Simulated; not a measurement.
# Ru3Pr2Ge4, BLYP: a self-consistent calculation at fixed positions

Program: an electronic-structure code (development build), plane waves with its own PAW datasets. The cell is a crystal's, with a point defect. It was generated, and needn't be a real material.

## Input

Lengths are in Å, energies in eV and positions fractional. Keys for the starting density, mixing and convergence are left out.

```yaml
crystal:
  lattice:
    - [-2.224554, 2.223301, 5.013549]
    - [4.362405, -0.087113, 0.000174]
    - [2.050328, 6.361478, -4.956465]
  atoms:
    - { symbol: Ru, position: [0.104784, 0.188419, 0.617656] }
    - { symbol: Ru, position: [0.40733, 0.790682, 0.910017] }
    - { symbol: Ru, position: [0.869528, 0.779409, 0.355834] }
    - { symbol: Pr, position: [0.021677, 0.037905, 0.984774] }
    - { symbol: Pr, position: [0.523388, 0.021366, 0.508247] }
    - { symbol: Ge, position: [0.068881, 0.455128, 0.334075] }
    - { symbol: Ge, position: [0.605584, 0.359528, 0.813638] }
    - { symbol: Ge, position: [0.455301, 0.620445, 0.188926] }
    - { symbol: Ge, position: [0.971657, 0.676751, 0.670156] }
kpoints:
  mp_grid: { grid: [4, 5, 3], shift: [0.0, 0.5, 0.0] }
magnetization:
  spin_polarized: false
scf:
  occupations: { method: fermi_dirac, width: 0.0307 }
  lower_state_search: "off"
hamiltonian:
  pseudopotentials: { kind: paw }
  xc: blyp
basis:
  ecutwfc: 420
```

## Result

- Free energy: -48806.1883 eV per cell, -5422.9098 eV per atom (its zero depends on the PAW datasets)
- Energy extrapolated to zero smearing: -48806.1336 eV per cell
- Valence electrons: 130
- k-points at the start of the run: 31
- Spin: not polarised

Electrons near each atom are the smooth valence density's integral over a sphere (radii in Å: Ru 1.40, Pr 1.40, Ge 1.40). The spheres may overlap, only waves up to 11 Å⁻¹ are summed, and the values aren't ionic charges.

| Atom | Electrons |
|---|---|
| Ru 1 | 15.55 |
| Ru 2 | 15.26 |
| Ru 3 | 15.43 |
| Pr 4 | 10.39 |
| Pr 5 | 10.41 |
| Ge 6 | 13.40 |
| Ge 7 | 13.14 |
| Ge 8 | 13.38 |
| Ge 9 | 13.82 |

Long-wave Fourier components of the smooth valence density, as its integral over the cell times exp(-iG·r), in electrons:

| h k l | d, Å | Re | Im |
|---|---|---|---|
| 0 0 1 | 7.846 | -10.5 | 7.99 |
| 1 0 0 | 5.298 | 10.3 | -4.47 |
| 1 0 -1 | 4.999 | -24.6 | -2.94 |
| 0 1 0 | 3.997 | -5.80 | 15.3 |
| 1 -1 -1 | 3.996 | -19.4 | 13.5 |
| 1 0 1 | 3.961 | -22.5 | -7.09 |
| 0 0 2 | 3.923 | -8.58 | 11.6 |
| 1 -1 0 | 3.881 | 5.83 | 3.42 |
| 0 1 1 | 3.761 | 13.6 | 15.7 |
| 1 0 -2 | 3.606 | 7.81 | 0.66 |
| 0 1 -1 | 3.390 | -13.3 | -3.68 |
| 1 -1 -2 | 3.308 | -6.94 | 21.8 |
| 1 -1 1 | 3.121 | 20.4 | 1.54 |
| 0 1 2 | 2.998 | 21.1 | -7.40 |

This state isn't known to be the ground state.
